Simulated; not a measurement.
# LiAu2, PBE: a self-consistent calculation at fixed positions

Program: an electronic-structure code (development build), plane waves with its own PAW datasets. The system is an isolated atom, molecule or cluster in a periodic box.

## Input

Lengths are in Å, energies in eV and positions fractional. Keys for the starting density, mixing and convergence are left out.

```yaml
crystal:
  lattice:
    - [12.405001, 0.0, 0.0]
    - [0.0, 14.441471, 0.0]
    - [0.0, 0.0, 11.866263]
  atoms:
    - { symbol: Li, position: [0.575702046, 0.460402963, 0.443561438] }
    - { symbol: Au, position: [0.573717018, 0.635534572, 0.494638915] }
    - { symbol: Au, position: [0.424297954, 0.364465428, 0.556438562] }
kpoints:
  mp_grid: { grid: [1, 1, 1], shift: [0.0, 0.0, 0.0] }
magnetization:
  spin_polarized: false
scf:
  occupations: { method: fermi_dirac, width: 0.0552 }
  lower_state_search: "off"
hamiltonian:
  pseudopotentials: { kind: paw }
  xc: pbe
total_charge: 1
basis:
  ecutwfc: 420
```

## Result

- Free energy: -26493.3014 eV per cell, -8831.1005 eV per atom (its zero depends on the PAW datasets)
- Energy extrapolated to zero smearing: -26493.2934 eV per cell
- Valence electrons: 40
- k-points at the start of the run: 1
- Spin: not polarised

Electrons near each atom are the smooth valence density's integral over a sphere (radii in Å: Li 1.40, Au 1.40). The spheres may overlap, only waves up to 11 Å⁻¹ are summed, and the values aren't ionic charges.

| Atom | Electrons |
|---|---|
| Li 1 | 2.34 |
| Au 2 | 17.52 |
| Au 3 | 17.51 |

Long-wave Fourier components of the smooth valence density, as its integral over the cell times exp(-iG·r), in electrons:

| h k l | d, Å | Re | Im |
|---|---|---|---|
| 0 1 0 | 14.441 | -26.7 | -0.57 |
| 1 0 0 | 12.405 | -34.7 | 0.89 |
| 0 0 1 | 11.866 | -37.5 | 4.87 |
| 1 1 0 | 9.410 | 11.3 | -0.46 |
| 1 -1 0 | 9.410 | 34.9 | -1.36 |
| 0 1 1 | 9.168 | 29.9 | -3.19 |
| 0 1 -1 | 9.168 | 20.1 | 2.64 |
| 1 0 1 | 8.575 | 35.9 | -5.50 |
| 1 0 -1 | 8.575 | 29.1 | 2.89 |
| 1 1 1 | 7.373 | -17.1 | 2.04 |
| 1 1 -1 | 7.373 | -4.10 | 0.83 |
| 1 -1 1 | 7.373 | -30.8 | 5.28 |
| 1 -1 -1 | 7.373 | -34.7 | -3.54 |
| 0 2 0 | 7.221 | -2.22 | 1.00 |

This state isn't known to be the ground state.
